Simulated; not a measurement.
# Li4K4Se4, a composed functional: a self-consistent calculation at fixed positions

Program: an electronic-structure code (development build), plane waves with its own PAW datasets. The cell is a slab in vacuum. It was generated, and needn't be a real material.

## Input

Lengths are in Å, energies in eV and positions fractional. Keys for the starting density, mixing and convergence are left out.

```yaml
crystal:
  lattice:
    - [4.502235, 0.0, 0.0]
    - [-0.248779, -7.001566, 0.0]
    - [0.0, 0.0, 23.75880705]
  atoms:
    - { symbol: Li, position: [0.73224, 0.981526, 0.45343546] }
    - { symbol: Li, position: [0.714694, 0.00273, 0.64044184] }
    - { symbol: Li, position: [0.237698, 0.990931, 0.36565511] }
    - { symbol: Li, position: [0.226947, 0.997991, 0.55053634] }
    - { symbol: K, position: [0.216987, 0.641716, 0.45626103] }
    - { symbol: K, position: [0.187584, 0.626574, 0.64223793] }
    - { symbol: K, position: [0.724404, 0.352911, 0.35776207] }
    - { symbol: K, position: [0.747261, 0.30336, 0.54414433] }
    - { symbol: Se, position: [0.277169, 0.216868, 0.46457874] }
    - { symbol: Se, position: [0.201812, 0.197345, 0.64151913] }
    - { symbol: Se, position: [0.699013, 0.794005, 0.36885296] }
    - { symbol: Se, position: [0.777723, 0.801951, 0.5384656] }
kpoints:
  mp_grid: { grid: [4, 3, 1], shift: [0.5, 0.5, 0.0] }
magnetization:
  spin_polarized: false
scf:
  occupations: { method: fermi_dirac }
  lower_state_search: "off"
hamiltonian:
  pseudopotentials: { kind: paw }
  xc: { exchange: r2scan, correlation: pbesol }
efield:
  axis: 3
  dipole_correction: true
basis:
  ecutwfc: 500
```

## Result

- Free energy: -28956.3441 eV per cell, -2413.0287 eV per atom (its zero depends on the PAW datasets)
- Energy extrapolated to zero smearing: -28956.3441 eV per cell
- Valence electrons: 112
- k-points at the start of the run: 6
- Spin: not polarised

Electrons near each atom are the smooth valence density's integral over a sphere (radii in Å: Li 1.40, K 1.40, Se 1.40). The spheres may overlap, only waves up to 11 Å⁻¹ are summed, and the values aren't ionic charges.

| Atom | Electrons |
|---|---|
| Li 1 | 2.89 |
| Li 2 | 2.55 |
| Li 3 | 2.54 |
| Li 4 | 2.85 |
| K 5 | 7.91 |
| K 6 | 7.84 |
| K 7 | 7.83 |
| K 8 | 7.92 |
| Se 9 | 15.15 |
| Se 10 | 15.09 |
| Se 11 | 15.10 |
| Se 12 | 15.15 |

Long-wave Fourier components of the smooth valence density, as the integral over the cell of the density times exp(-iG·r), in electrons:

| h k l | d, Å | Re | Im |
|---|---|---|---|
| 0 0 1 | 23.759 | -89.6 | 1.16 |
| 0 0 2 | 11.879 | 38.4 | -0.35 |
| 0 0 3 | 7.920 | 6.78 | -1.96 |
| 0 1 0 | 7.002 | 9.82 | -1.75 |
| 0 1 1 | 6.716 | 1.90 | 2.34 |
| 0 1 -1 | 6.716 | -18.6 | -0.52 |
| 0 1 2 | 6.032 | -6.60 | -1.64 |
| 0 1 -2 | 6.032 | 16.2 | 2.57 |
| 0 0 4 | 5.940 | -20.1 | 3.22 |
| 0 1 3 | 5.245 | 0.33 | 1.77 |
| 0 1 -3 | 5.245 | -2.37 | -2.31 |
| 0 0 5 | 4.752 | 2.84 | -1.48 |
| 0 1 4 | 4.529 | 12.6 | -4.12 |
| 0 1 -4 | 4.529 | -15.0 | -0.12 |

This state isn't known to be the ground state.
